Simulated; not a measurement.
# MgSi11C12, PBE: a self-consistent calculation at fixed positions

Program: an electronic-structure code (development build), plane waves with its own PAW datasets. The cell is a crystal's, with a point defect. It was generated, and needn't be a real material.

## Input

Lengths are in Å, energies in eV and positions fractional. Keys for the starting density, mixing and convergence are left out.

```yaml
crystal:
  lattice:
    - [0.0, 4.36569206, 4.36569206]
    - [4.36569206, 0.0, 4.36569206]
    - [6.54853809, 6.54853809, 0.0]
  atoms:
    - { symbol: Mg, position: [0.0, 0.0, 0.0] }
    - { symbol: Si, position: [0.0, 0.0, 0.333333333] }
    - { symbol: Si, position: [0.0, 0.0, 0.666666667] }
    - { symbol: Si, position: [0.0, 0.5, 0.0] }
    - { symbol: Si, position: [0.0, 0.5, 0.333333333] }
    - { symbol: Si, position: [0.0, 0.5, 0.666666667] }
    - { symbol: Si, position: [0.5, 0.0, 0.0] }
    - { symbol: Si, position: [0.5, 0.0, 0.333333333] }
    - { symbol: Si, position: [0.5, 0.0, 0.666666667] }
    - { symbol: Si, position: [0.5, 0.5, 0.0] }
    - { symbol: Si, position: [0.5, 0.5, 0.333333333] }
    - { symbol: Si, position: [0.5, 0.5, 0.666666667] }
    - { symbol: C, position: [0.125, 0.125, 0.083333333] }
    - { symbol: C, position: [0.125, 0.125, 0.416666667] }
    - { symbol: C, position: [0.125, 0.125, 0.75] }
    - { symbol: C, position: [0.125, 0.625, 0.083333333] }
    - { symbol: C, position: [0.125, 0.625, 0.416666667] }
    - { symbol: C, position: [0.125, 0.625, 0.75] }
    - { symbol: C, position: [0.625, 0.125, 0.083333333] }
    - { symbol: C, position: [0.625, 0.125, 0.416666667] }
    - { symbol: C, position: [0.625, 0.125, 0.75] }
    - { symbol: C, position: [0.625, 0.625, 0.083333333] }
    - { symbol: C, position: [0.625, 0.625, 0.416666667] }
    - { symbol: C, position: [0.625, 0.625, 0.75] }
kpoints:
  mp_grid: { grid: [4, 4, 3], shift: [0.0, 0.0, 0.0] }
magnetization:
  spin_polarized: true
  initial_magnetization: 2.0
scf:
  occupations: { method: fermi_dirac }
hamiltonian:
  pseudopotentials: { kind: paw }
  xc: pbe
basis:
  ecutwfc: 420
```

## Result

- Free energy: -11928.0753 eV per cell, -497.0031 eV per atom (its zero depends on the PAW datasets)
- Energy extrapolated to zero smearing: -11927.9888 eV per cell
- Valence electrons: 102
- k-points at the start of the run: 17
- Spin: collinear, with every site's spin moment under 0.01 μB

Electrons near each atom are the smooth valence density's integral over a sphere (radii in Å: Mg 1.40, Si 1.40, C 1.06). The spheres may overlap, only waves up to 11 Å⁻¹ are summed, and the values aren't ionic charges.

| Atom | Electrons |
|---|---|
| Mg 1 | 10.62 |
| Si 2 | 4.50 |
| Si 3 | 4.50 |
| Si 4 | 4.49 |
| Si 5 | 4.50 |
| Si 6 | 4.50 |
| Si 7 | 4.49 |
| Si 8 | 4.50 |
| Si 9 | 4.50 |
| Si 10 | 4.49 |
| Si 11 | 4.50 |
| Si 12 | 4.50 |
| C 13 | 4.13 |
| C 14 | 4.22 |
| C 15 | 4.16 |
| C 16 | 4.14 |
| C 17 | 4.23 |
| C 18 | 4.24 |
| C 19 | 4.14 |
| C 20 | 4.23 |
| C 21 | 4.24 |
| C 22 | 4.23 |
| C 23 | 4.24 |
| C 24 | 4.24 |

Long-wave Fourier components of the smooth valence density, as its integral over the cell times exp(-iG·r), in electrons:

| h k l | d, Å | Re | Im |
|---|---|---|---|
| 0 0 1 | 7.562 | 6.13 | 0.03 |
| 1 1 1 | 5.347 | 6.18 | 0.02 |
| 1 0 1 | 5.041 | 6.17 | 0.01 |
| 0 1 0 | 5.041 | 6.17 | -0.03 |
| 0 1 1 | 5.041 | 6.17 | 0.01 |
| 1 0 0 | 5.041 | 6.17 | -0.03 |
| 1 1 0 | 4.366 | 6.16 | -0.02 |
| 1 1 2 | 4.366 | 6.18 | 0.05 |
| 0 0 2 | 3.781 | 6.11 | -0.04 |
| 0 1 -1 | 3.668 | 6.17 | -0.03 |
| 1 0 2 | 3.668 | 6.13 | 0.02 |
| 1 0 -1 | 3.668 | 6.17 | -0.03 |
| 0 1 2 | 3.668 | 6.13 | 0.02 |
| 1 1 3 | 3.087 | 6.16 | 0.01 |

This state isn't known to be the ground state.
